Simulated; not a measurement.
# Pt6Eu2P2, r2SCAN: a self-consistent calculation at fixed positions

Program: an electronic-structure code (development build), plane waves with its own PAW datasets. The cell is strained, with displaced atoms. It was generated, and needn't be a real material.

## Input

Lengths are in Å, energies in eV and positions fractional. Keys for the starting density, mixing and convergence are left out.

```yaml
crystal:
  lattice:
    - [5.870079, 0.077219, -0.124976]
    - [0.077219, 5.690496, -0.115644]
    - [-0.117935, -0.109129, 5.381257]
  atoms:
    - { symbol: Pt, position: [0.996099, 0.477555, 0.171893] }
    - { symbol: Pt, position: [0.520619, 0.025863, 0.841147] }
    - { symbol: Pt, position: [0.261248, 0.280304, 0.505328] }
    - { symbol: Pt, position: [0.230587, 0.763076, 0.473941] }
    - { symbol: Pt, position: [0.725463, 0.760123, 0.460821] }
    - { symbol: Pt, position: [0.760152, 0.21948, 0.529899] }
    - { symbol: Eu, position: [0.024398, 0.985935, 0.01866] }
    - { symbol: Eu, position: [0.497776, 0.521219, 0.007737] }
    - { symbol: P, position: [0.996792, 0.493394, 0.746619] }
    - { symbol: P, position: [0.528774, 0.00449, 0.283247] }
kpoints:
  mp_grid: { grid: [3, 3, 4], shift: [0.5, 0.5, 0.0] }
magnetization:
  spin_polarized: false
scf:
  occupations: { method: fermi_dirac, width: 0.129 }
  lower_state_search: standard
hamiltonian:
  pseudopotentials: { kind: paw }
  xc: r2scan
basis:
  ecutwfc: 500
```

## Result

- Free energy: -94293.3889 eV per cell, -9429.3389 eV per atom (its zero depends on the PAW datasets)
- Energy extrapolated to zero smearing: -94293.1639 eV per cell
- Valence electrons: 152
- k-points at the start of the run: 19
- Spin: not polarised

Electrons near each atom are the smooth valence density's integral over a sphere (radii in Å: Pt 1.40, Eu 1.40, P 1.39). The spheres may overlap, only waves up to 11 Å⁻¹ are summed, and the values aren't ionic charges.

| Atom | Electrons |
|---|---|
| Pt 1 | 17.32 |
| Pt 2 | 17.24 |
| Pt 3 | 17.18 |
| Pt 4 | 17.07 |
| Pt 5 | 17.42 |
| Pt 6 | 17.35 |
| Eu 7 | 14.71 |
| Eu 8 | 14.71 |
| P 9 | 5.09 |
| P 10 | 5.87 |

Long-wave Fourier components of the smooth valence density, as its integral over the cell times exp(-iG·r), in electrons:

| h k l | d, Å | Re | Im |
|---|---|---|---|
| 1 0 0 | 5.864 | -0.59 | 0.72 |
| 0 1 0 | 5.686 | 2.32 | -1.39 |
| 0 0 1 | 5.374 | -18.0 | -5.70 |
| 1 1 0 | 4.135 | -7.72 | 4.44 |
| 1 0 -1 | 4.049 | 1.88 | 17.7 |
| 1 -1 0 | 4.031 | -8.71 | 5.74 |
| 0 1 -1 | 3.986 | -10.3 | -16.1 |
| 1 0 1 | 3.881 | -1.99 | -18.2 |
| 0 1 1 | 3.830 | 7.15 | 16.8 |
| 1 1 -1 | 3.374 | 13.8 | -6.84 |
| 1 -1 -1 | 3.226 | 6.93 | -1.04 |
| 1 -1 1 | 3.223 | 9.34 | -8.93 |
| 1 1 1 | 3.188 | 3.88 | -3.22 |
| 2 0 0 | 2.932 | 0.85 | -8.33 |

This state isn't known to be the ground state.
